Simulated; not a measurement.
# Ag2Ga2Se4, PBE with spin-orbit coupling: a self-consistent calculation at fixed positions

Program: an electronic-structure code (development build), plane waves with its own PAW datasets. The cell is strained, with displaced atoms. It was generated, and needn't be a real material.

## Input

Lengths are in Å, energies in eV and positions fractional. Keys for the starting density, mixing and convergence are left out.

```yaml
crystal:
  lattice:
    - [0.010545, 5.976222, 0.04839]
    - [6.019146, 0.010545, -0.004527]
    - [3.018957, 2.94944, -5.367568]
  atoms:
    - { symbol: Ag, position: [0.000996, 0.998897, 0.001921] }
    - { symbol: Ag, position: [0.77085, 0.268956, 0.483421] }
    - { symbol: Ga, position: [0.497715, 0.502321, 0.997762] }
    - { symbol: Ga, position: [0.234095, 0.741857, 0.512397] }
    - { symbol: Se, position: [0.361493, 0.409994, 0.758422] }
    - { symbol: Se, position: [0.592979, 0.117681, 0.244073] }
    - { symbol: Se, position: [0.872833, 0.840104, 0.750734] }
    - { symbol: Se, position: [0.153696, 0.609236, 0.258703] }
kpoints:
  mp_grid: { grid: [4, 4, 4], shift: [0.5, 0.5, 0.5] }
magnetization:
  noncollinear: true
  spin_orbit: true
scf:
  occupations: { method: fermi_dirac }
hamiltonian:
  pseudopotentials: { kind: paw_fr }
  xc: pbe
basis:
  ecutwfc: 420
```

## Result

- Free energy: -44632.2855 eV per cell, -5579.0357 eV per atom (its zero depends on the PAW datasets)
- Energy extrapolated to zero smearing: -44632.2854 eV per cell
- Valence electrons: 128
- k-points at the start of the run: 32
- Spin: spinor wavefunctions, with every site's spin moment under 0.01 μB

Electrons near each atom are the smooth valence density's integral over a sphere (radii in Å: Ag 1.40, Ga 1.40, Se 1.40). The spheres may overlap, only waves up to 11 Å⁻¹ are summed, and the values aren't ionic charges.

| Atom | Electrons |
|---|---|
| Ag 1 | 18.07 |
| Ag 2 | 18.06 |
| Ga 3 | 12.20 |
| Ga 4 | 12.22 |
| Se 5 | 15.14 |
| Se 6 | 15.08 |
| Se 7 | 15.14 |
| Se 8 | 15.18 |

Long-wave Fourier components of the smooth valence density, as the integral over the cell of the density times exp(-iG·r), in electrons:

| h k l | d, Å | Re | Im |
|---|---|---|---|
| 0 0 1 | 5.389 | 0.68 | -0.89 |
| 1 0 0 | 5.263 | 5.54 | 0.46 |
| 0 1 1 | 5.259 | 0.69 | 0.19 |
| 0 1 0 | 5.252 | -2.04 | -1.14 |
| 1 0 1 | 5.191 | 0.17 | -1.01 |
| 1 1 1 | 4.248 | 0.10 | 2.81 |
| 1 -1 0 | 4.233 | -0.20 | 2.58 |
| 1 1 0 | 3.353 | 42.7 | 43.8 |
| 1 -1 -1 | 3.349 | 46.6 | -45.5 |
| 1 1 2 | 3.319 | 47.3 | -45.5 |
| 1 -1 1 | 3.309 | 46.9 | 45.8 |
| 1 0 -1 | 3.101 | 0.64 | -6.78 |
| 0 1 2 | 3.087 | 8.87 | -9.62 |
| 0 1 -1 | 3.083 | 12.0 | 6.16 |

This state isn't known to be the ground state.
